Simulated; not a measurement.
# B4Te5Ca2, PBE: a self-consistent calculation at fixed positions

Program: an electronic-structure code (development build), plane waves with its own PAW datasets. The cell is a known structure type with other elements put in, then strained and with its atoms displaced. It was generated, and needn't be a real material.

## Input

Lengths are in Å, energies in eV and positions fractional. Keys for the starting density, mixing and convergence are left out.

```yaml
crystal:
  lattice:
    - [-6.54174, -0.006394, -0.003861]
    - [3.274837, 0.05012, 6.894816]
    - [3.276566, 5.957342, 0.04261]
  atoms:
    - { symbol: B, position: [0.488814, 0.27248, 0.682606] }
    - { symbol: B, position: [0.760525, 0.248058, 0.297356] }
    - { symbol: B, position: [0.527644, 0.739365, 0.329939] }
    - { symbol: B, position: [0.201442, 0.731951, 0.670719] }
    - { symbol: Te, position: [0.245201, 0.49704, 0.491488] }
    - { symbol: Te, position: [0.743745, 0.499931, 0.49798] }
    - { symbol: Te, position: [0.509903, 0.000522, 0.982058] }
    - { symbol: Ca, position: [0.185309, 0.301658, 0.016995] }
    - { symbol: Ca, position: [0.857579, 0.723317, 0.976967] }
    - { symbol: Te, position: [0.98515, 0.995467, 0.497163] }
    - { symbol: Te, position: [0.518515, 0.014613, 0.506779] }
kpoints:
  mp_grid: { grid: [4, 3, 3], shift: [0.0, 0.0, 0.0] }
magnetization:
  spin_polarized: false
scf:
  occupations: { method: fermi_dirac }
  lower_state_search: "off"
hamiltonian:
  pseudopotentials: { kind: paw }
  xc: pbe
basis:
  ecutwfc: 420
```

## Result

- Free energy: -39148.1000 eV per cell, -3558.9182 eV per atom (its zero depends on the PAW datasets)
- Energy extrapolated to zero smearing: -39147.9980 eV per cell
- Valence electrons: 112
- k-points at the start of the run: 19
- Spin: not polarised

Electrons near each atom are the smooth valence density's integral over a sphere (radii in Å: B 1.15, Te 1.40, Ca 1.40). The spheres may overlap, only waves up to 11 Å⁻¹ are summed, and the values aren't ionic charges.

| Atom | Electrons |
|---|---|
| B 1 | 2.37 |
| B 2 | 2.34 |
| B 3 | 2.36 |
| B 4 | 2.32 |
| Te 5 | 14.06 |
| Te 6 | 14.09 |
| Te 7 | 13.99 |
| Ca 8 | 8.24 |
| Ca 9 | 8.24 |
| Te 10 | 14.03 |
| Te 11 | 14.06 |

Long-wave Fourier components of the smooth valence density, as its integral over the cell times exp(-iG·r), in electrons:

| h k l | d, Å | Re | Im |
|---|---|---|---|
| 0 1 0 | 6.892 | 9.28 | -0.88 |
| 0 0 1 | 5.954 | -29.0 | 1.17 |
| 1 -1 -1 | 5.312 | -7.76 | 0.97 |
| 1 0 0 | 5.301 | -9.10 | 2.81 |
| 1 0 -1 | 5.283 | -5.84 | -1.25 |
| 1 -1 0 | 5.280 | -5.44 | 1.07 |
| 0 1 1 | 4.536 | 7.18 | 2.87 |
| 0 1 -1 | 4.475 | 10.8 | -1.51 |
| 1 -2 -1 | 3.600 | -18.4 | 2.38 |
| 1 1 0 | 3.594 | -19.1 | 7.41 |
| 1 -2 0 | 3.575 | -18.8 | 0.11 |
| 1 1 -1 | 3.574 | -19.4 | 1.47 |
| 0 2 0 | 3.446 | 35.1 | 0.57 |
| 1 -1 -2 | 3.307 | 1.53 | 1.70 |

This state isn't known to be the ground state.
